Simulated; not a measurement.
# TiO2, a composed functional: a self-consistent calculation at fixed positions

Program: an electronic-structure code (development build), plane waves with its own PAW datasets. The cell is a crystal's, with a point defect. It was generated, and needn't be a real material.

## Input

Lengths are in Å, energies in eV and positions fractional. Keys for the starting density, mixing and convergence are left out.

```yaml
crystal:
  lattice:
    - [4.467425, 2.669783, 0.008998]
    - [-1.466112, 2.629895, 0.004522]
    - [0.00239, 0.006958, 3.23012]
  atoms:
    - { symbol: Ti, position: [0.829786, 0.537542, 0.007404], spin: 1.0 }
    - { symbol: O, position: [0.959951, 0.066563, 0.471788] }
    - { symbol: O, position: [0.504544, 0.471963, 0.579816] }
kpoints:
  mp_grid: { grid: [4, 6, 6], shift: [0, 0, 0] }
magnetization:
  spin_polarized: true
scf:
  occupations: { method: fermi_dirac }
hamiltonian:
  pseudopotentials: { kind: paw }
  xc:
    exchange: pbe
    correlation: pbe
    exx: { coeff: 0.245, omega: 0.113 }
basis:
  ecutwfc: 420
```

## Result

- Free energy: -3632.2277 eV per cell, -1210.7426 eV per atom (its zero depends on the PAW datasets)
- Energy extrapolated to zero smearing: -3632.2276 eV per cell
- Valence electrons: 24
- k-points at the start of the run: 76
- Spin: collinear
- Total spin moment of the cell: about 0.0 μB

Electrons near each atom are the smooth valence density's integral over a sphere (radii in Å: Ti 1.40, O 0.95). The spheres may overlap, only waves up to 11 Å⁻¹ are summed, and the values aren't ionic charges. The spin moments are the program's own, from other spheres that don't overlap.

| Atom | Electrons | Spin moment, μB |
|---|---|---|
| Ti 1 | 10.45 | 0.75 |
| O 2 | 5.58 | -0.09 |
| O 3 | 5.33 | -0.88 |

Long-wave Fourier components of the smooth valence density, as its integral over the cell times exp(-iG·r), in electrons:

| h k l | d, Å | Re | Im |
|---|---|---|---|
| 1 0 0 | 5.202 | 4.45 | 9.91 |
| 0 0 1 | 3.230 | -1.24 | 1.00 |
| 0 1 0 | 3.010 | -7.17 | -1.03 |
| 1 0 1 | 2.748 | 3.05 | 1.84 |
| 1 0 -1 | 2.740 | 2.29 | 7.56 |
| 1 1 0 | 2.640 | 3.81 | -4.89 |
| 2 0 0 | 2.601 | 3.86 | 7.15 |
| 1 -1 0 | 2.572 | 5.45 | -4.44 |
| 0 1 1 | 2.205 | -5.29 | 1.19 |
| 0 1 -1 | 2.199 | -5.46 | 5.00 |
| 1 1 1 | 2.048 | -9.30 | -2.49 |
| 1 1 -1 | 2.040 | -8.38 | -4.59 |
| 2 0 1 | 2.029 | -7.15 | 3.95 |
| 2 0 -1 | 2.022 | -8.30 | 1.94 |

This state isn't known to be the ground state.
